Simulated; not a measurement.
# Lu4S8Mg2, a composed functional: a self-consistent calculation at fixed positions

Program: an electronic-structure code (development build), plane waves with its own PAW datasets. The cell is a known structure type with other elements put in, at an estimated volume, with no exact symmetry. It was generated, and needn't be a real material.

## Input

Lengths are in Å, energies in eV and positions fractional. Keys for the starting density, mixing and convergence are left out.

```yaml
crystal:
  lattice:
    - [-0.09143729, 5.37512491, 5.48974271]
    - [5.34916231, -0.19098846, 5.58929387]
    - [5.27709287, 5.40260565, -0.11891902]
  atoms:
    - { symbol: Lu, position: [0.62064, 0.629673, 0.624107] }
    - { symbol: Lu, position: [0.134754, 0.634981, 0.615701] }
    - { symbol: Lu, position: [0.628523, 0.624363, 0.126493] }
    - { symbol: Lu, position: [0.626149, 0.115582, 0.636264] }
    - { symbol: S, position: [0.378358, 0.364915, 0.381519] }
    - { symbol: S, position: [0.377201, 0.878004, 0.871092] }
    - { symbol: S, position: [0.367152, 0.376493, 0.892156] }
    - { symbol: S, position: [0.887214, 0.368319, 0.877167] }
    - { symbol: S, position: [0.865197, 0.386211, 0.362657] }
    - { symbol: S, position: [0.887183, 0.876988, 0.881821] }
    - { symbol: S, position: [0.368905, 0.872713, 0.377433] }
    - { symbol: S, position: [0.862141, 0.881699, 0.361386] }
    - { symbol: Mg, position: [0.007791, 0.005626, 0.006833] }
    - { symbol: Mg, position: [0.251103, 0.257699, 0.252818] }
kpoints:
  mp_grid: { grid: [3, 3, 3], shift: [0.5, 0.0, 0.0] }
magnetization:
  spin_polarized: false
scf:
  occupations: { method: fermi_dirac }
  lower_state_search: "off"
hamiltonian:
  pseudopotentials: { kind: paw }
  xc: { exchange: { slater: 0.26, rpw86: 0.74 }, correlation: lda }
basis:
  ecutwfc: 420
```

## Result

- Free energy: -70362.4385 eV per cell, -5025.8885 eV per atom (its zero depends on the PAW datasets)
- Energy extrapolated to zero smearing: -70362.4384 eV per cell
- Valence electrons: 168
- k-points at the start of the run: 14
- Spin: not polarised

Electrons near each atom are the smooth valence density's integral over a sphere (radii in Å: Lu 1.40, S 1.32, Mg 1.40). The spheres may overlap, only waves up to 11 Å⁻¹ are summed, and the values aren't ionic charges.

| Atom | Electrons |
|---|---|
| Lu 1 | 22.80 |
| Lu 2 | 22.78 |
| Lu 3 | 22.82 |
| Lu 4 | 22.76 |
| S 5 | 5.50 |
| S 6 | 5.51 |
| S 7 | 5.46 |
| S 8 | 5.44 |
| S 9 | 5.49 |
| S 10 | 5.47 |
| S 11 | 5.49 |
| S 12 | 5.47 |
| Mg 13 | 9.38 |
| Mg 14 | 9.28 |

Long-wave Fourier components of the smooth valence density, as its integral over the cell times exp(-iG·r), in electrons:

| h k l | d, Å | Re | Im |
|---|---|---|---|
| 0 1 0 | 6.463 | -20.6 | 24.5 |
| 0 0 1 | 6.347 | -21.9 | 21.4 |
| 1 0 0 | 6.315 | -23.5 | 21.1 |
| 1 1 1 | 6.171 | -23.2 | -21.3 |
| 1 1 0 | 5.596 | 0.85 | -0.43 |
| 1 0 1 | 5.479 | 2.22 | -0.42 |
| 0 1 1 | 5.357 | -0.36 | -0.06 |
| 0 1 -1 | 3.995 | 15.6 | -6.56 |
| 1 -1 0 | 3.890 | 15.5 | 2.06 |
| 1 0 -1 | 3.878 | 15.6 | 3.80 |
| 1 2 1 | 3.861 | 15.2 | -5.44 |
| 2 1 1 | 3.840 | 15.4 | -0.63 |
| 1 1 2 | 3.774 | 15.2 | -2.19 |
| 1 2 0 | 3.397 | 31.8 | 36.6 |

This state isn't known to be the ground state.
